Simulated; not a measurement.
# HfLi2F6, LDA: a self-consistent calculation at fixed positions

Program: an electronic-structure code (development build), plane waves with its own PAW datasets. The cell is a slab in vacuum. It was generated, and needn't be a real material.

## Input

Lengths are in Å, energies in eV and positions fractional. Keys for the starting density, mixing and convergence are left out.

```yaml
crystal:
  lattice:
    - [4.944345, 0.0, 0.0]
    - [-2.557244, -4.31409, 0.0]
    - [0.0, 0.0, 20.54004548]
  atoms:
    - { symbol: Hf, position: [0.998932, 0.997414, 0.52741863] }
    - { symbol: Li, position: [0.340227, 0.676171, 0.41615437] }
    - { symbol: Li, position: [0.659902, 0.325729, 0.41382576] }
    - { symbol: F, position: [0.994712, 0.672181, 0.58617424] }
    - { symbol: F, position: [0.683195, 0.005925, 0.58315766] }
    - { symbol: F, position: [0.326897, 0.320964, 0.58508847] }
    - { symbol: F, position: [0.676769, 0.679777, 0.47098872] }
    - { symbol: F, position: [0.32484, 0.996961, 0.46969788] }
    - { symbol: F, position: [0.002671, 0.327794, 0.4715167] }
kpoints:
  mp_grid: { grid: [4, 4, 1], shift: [0.5, 0.0, 0.0] }
magnetization:
  spin_polarized: false
scf:
  occupations: { method: fermi_dirac, width: 0.0535 }
  lower_state_search: "off"
hamiltonian:
  pseudopotentials: { kind: paw }
  xc: lda
efield:
  axis: 3
  dipole_correction: true
basis:
  ecutwfc: 420
```

## Result

- Free energy: -20650.0620 eV per cell, -2294.4513 eV per atom (its zero depends on the PAW datasets)
- Energy extrapolated to zero smearing: -20650.0299 eV per cell
- Valence electrons: 74
- k-points at the start of the run: 8
- Spin: not polarised

Electrons near each atom are the smooth valence density's integral over a sphere (radii in Å: Hf 1.40, Li 1.40, F 0.96). The spheres may overlap, only waves up to 11 Å⁻¹ are summed, and the values aren't ionic charges.

| Atom | Electrons |
|---|---|
| Hf 1 | 24.71 |
| Li 2 | 2.93 |
| Li 3 | 2.80 |
| F 4 | 6.59 |
| F 5 | 6.64 |
| F 6 | 6.61 |
| F 7 | 6.75 |
| F 8 | 6.74 |
| F 9 | 6.72 |

Long-wave Fourier components of the smooth valence density, as its integral over the cell times exp(-iG·r), in electrons:

| h k l | d, Å | Re | Im |
|---|---|---|---|
| 0 0 1 | 20.540 | -68.9 | 8.47 |
| 0 0 2 | 10.270 | 55.2 | -14.5 |
| 0 0 3 | 6.847 | -37.0 | 16.2 |
| 0 0 4 | 5.135 | 18.7 | -13.3 |
| 1 -1 0 | 4.326 | 19.7 | -0.26 |
| 0 1 0 | 4.314 | 20.0 | 0.24 |
| 1 0 0 | 4.253 | 19.7 | 0.43 |
| 1 -1 1 | 4.233 | -19.2 | 5.00 |
| 1 -1 -1 | 4.233 | -19.6 | -4.72 |
| 0 1 1 | 4.222 | -19.6 | 4.20 |
| 0 1 -1 | 4.222 | -19.9 | -4.74 |
| 1 0 1 | 4.165 | -19.6 | 4.55 |
| 1 0 -1 | 4.165 | -19.2 | -5.37 |
| 0 0 5 | 4.108 | -4.39 | 6.93 |

This state isn't known to be the ground state.
